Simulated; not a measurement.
# C2PtRb2, LDA: a self-consistent calculation at fixed positions

Program: an electronic-structure code (development build), plane waves with its own PAW datasets. The cell is strained, with displaced atoms. It was generated, and needn't be a real material.

## Input

Lengths are in Å, energies in eV and positions fractional. Keys for the starting density, mixing and convergence are left out.

```yaml
crystal:
  lattice:
    - [5.571494, 0.04425, 0.021003]
    - [-2.747426, 4.539447, -0.043546]
    - [0.020438, -0.037131, 5.234013]
  atoms:
    - { symbol: C, position: [0.004683, 0.003481, 0.384081] }
    - { symbol: C, position: [0.98609, 0.996729, 0.614579] }
    - { symbol: Pt, position: [0.995225, 0.009557, 0.995485] }
    - { symbol: Rb, position: [0.337926, 0.665641, 0.28404] }
    - { symbol: Rb, position: [0.669921, 0.336808, 0.725606] }
kpoints:
  mp_grid: { grid: [4, 4, 4], shift: [0.5, 0.0, 0.5] }
magnetization:
  spin_polarized: false
scf:
  occupations: { method: fermi_dirac, width: 0.0256 }
  lower_state_search: "off"
hamiltonian:
  pseudopotentials: { kind: paw }
  xc: lda
basis:
  ecutwfc: 420
```

## Result

- Free energy: -19072.2565 eV per cell, -3814.4513 eV per atom (its zero depends on the PAW datasets)
- Energy extrapolated to zero smearing: -19072.2565 eV per cell
- Valence electrons: 44
- k-points at the start of the run: 32
- Spin: not polarised

Electrons near each atom are the smooth valence density's integral over a sphere (radii in Å: C 1.06, Pt 1.40, Rb 1.40). The spheres may overlap, only waves up to 11 Å⁻¹ are summed, and the values aren't ionic charges.

| Atom | Electrons |
|---|---|
| C 1 | 4.41 |
| C 2 | 4.44 |
| Pt 3 | 17.19 |
| Rb 4 | 7.46 |
| Rb 5 | 7.46 |

Long-wave Fourier components of the smooth valence density, as its integral over the cell times exp(-iG·r), in electrons:

| h k l | d, Å | Re | Im |
|---|---|---|---|
| 0 0 1 | 5.234 | 7.72 | 0.48 |
| 1 0 0 | 4.789 | 15.0 | 0.79 |
| 1 -1 0 | 4.720 | 15.1 | 1.62 |
| 0 1 0 | 4.561 | 14.6 | -0.82 |
| 1 0 -1 | 3.535 | 18.0 | -0.02 |
| 1 0 1 | 3.532 | 0.49 | 1.00 |
| 1 -1 1 | 3.530 | 17.6 | 0.89 |
| 1 -1 -1 | 3.481 | 0.69 | 0.55 |
| 0 1 -1 | 3.463 | 0.81 | -1.23 |
| 0 1 1 | 3.414 | 17.2 | -0.75 |
| 2 -1 0 | 2.785 | 21.6 | 1.14 |
| 1 1 0 | 2.688 | 20.7 | -0.41 |
| 1 -2 0 | 2.651 | 20.2 | 1.48 |
| 0 0 2 | 2.617 | 3.66 | 0.94 |

This state isn't known to be the ground state.
